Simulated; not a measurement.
# OsCaBa2O6, r2SCAN +U: a self-consistent calculation at fixed positions

Program: an electronic-structure code (development build), plane waves with its own PAW datasets. The cell is a known structure type with other elements put in, at an estimated volume. It was generated, and needn't be a real material.

## Input

Lengths are in Å, energies in eV and positions fractional. Keys for the starting density, mixing and convergence are left out.

```yaml
crystal:
  lattice:
    - [0.0, 4.1849929, 4.1849929]
    - [4.1849929, 0.0, 4.1849929]
    - [4.1849929, 4.1849929, 0.0]
  atoms:
    - { symbol: Os, position: [0.0, 0.0, 0.0], spin: 2.0 }
    - { symbol: Ca, position: [0.5, 0.5, 0.5] }
    - { symbol: Ba, position: [0.25, 0.25, 0.25] }
    - { symbol: Ba, position: [0.75, 0.75, 0.75] }
    - { symbol: O, position: [0.772401896, 0.227598104, 0.227598104] }
    - { symbol: O, position: [0.227598104, 0.772401896, 0.772401896] }
    - { symbol: O, position: [0.227598104, 0.772401896, 0.227598104] }
    - { symbol: O, position: [0.772401896, 0.227598104, 0.772401896] }
    - { symbol: O, position: [0.227598104, 0.227598104, 0.772401896] }
    - { symbol: O, position: [0.772401896, 0.772401896, 0.227598104] }
kpoints:
  mp_grid: { grid: [4, 4, 4], shift: [0.0, 0.0, 0.0] }
magnetization:
  spin_polarized: true
scf:
  occupations: { method: fermi_dirac }
hamiltonian:
  pseudopotentials: { kind: paw }
  xc: r2scan
  hubbard:
    projectors: all-electron-ortho-atomic
    sites: [{ species: Os, l: d, u_eff: 3.01 }]
basis:
  ecutwfc: 500
```

## Result

- Free energy: -28566.3367 eV per cell, -2856.6337 eV per atom (its zero depends on the PAW datasets)
- Energy extrapolated to zero smearing: -28566.2746 eV per cell
- Valence electrons: 82
- k-points at the start of the run: 8
- Spin: collinear
- Total spin moment of the cell: about 2.0 μB

Electrons near each atom are the smooth valence density's integral over a sphere (radii in Å: Os 1.40, Ca 1.40, Ba 1.40, O 0.95). The spheres may overlap, only waves up to 11 Å⁻¹ are summed, and the values aren't ionic charges. The spin moments are the program's own, from other spheres that don't overlap.

| Atom | Electrons | Spin moment, μB |
|---|---|---|
| Os 1 | 15.94 | 1.00 |
| Ca 2 | 8.76 | 0.01 |
| Ba 3 | 7.34 | 0.01 |
| Ba 4 | 7.34 | 0.01 |
| O 5 | 5.75 | 0.04 |
| O 6 | 5.75 | 0.04 |
| O 7 | 5.75 | 0.04 |
| O 8 | 5.75 | 0.04 |
| O 9 | 5.75 | 0.04 |
| O 10 | 5.75 | 0.04 |

Eigenvalues of the Hubbard occupation matrices (spin up; spin down):

- Os 1 5d: 0.48 0.48 0.86 0.86 0.86; 0.38 0.38 0.38 0.45 0.45

Long-wave Fourier components of the smooth valence density, as its integral over the cell times exp(-iG·r), in electrons:

| h k l | d, Å | Re | Im |
|---|---|---|---|
| 0 0 1 | 4.832 | 9.23 | 0.00 |
| 0 1 0 | 4.832 | 9.23 | 0.00 |
| 1 0 0 | 4.832 | 9.23 | 0.00 |
| 1 1 1 | 4.832 | 9.23 | 0.00 |
| 0 1 1 | 4.185 | 18.5 | 0.00 |
| 1 0 1 | 4.185 | 18.5 | 0.00 |
| 1 1 0 | 4.185 | 18.5 | 0.00 |
| 0 1 -1 | 2.959 | 12.6 | 0.00 |
| 1 0 -1 | 2.959 | 12.6 | 0.00 |
| 1 1 2 | 2.959 | 12.6 | 0.00 |
| 1 2 1 | 2.959 | 12.6 | 0.00 |
| 1 -1 0 | 2.959 | 12.6 | 0.00 |
| 2 1 1 | 2.959 | 12.6 | 0.00 |
| 0 1 2 | 2.524 | 1.39 | 0.00 |

This state isn't known to be the ground state.
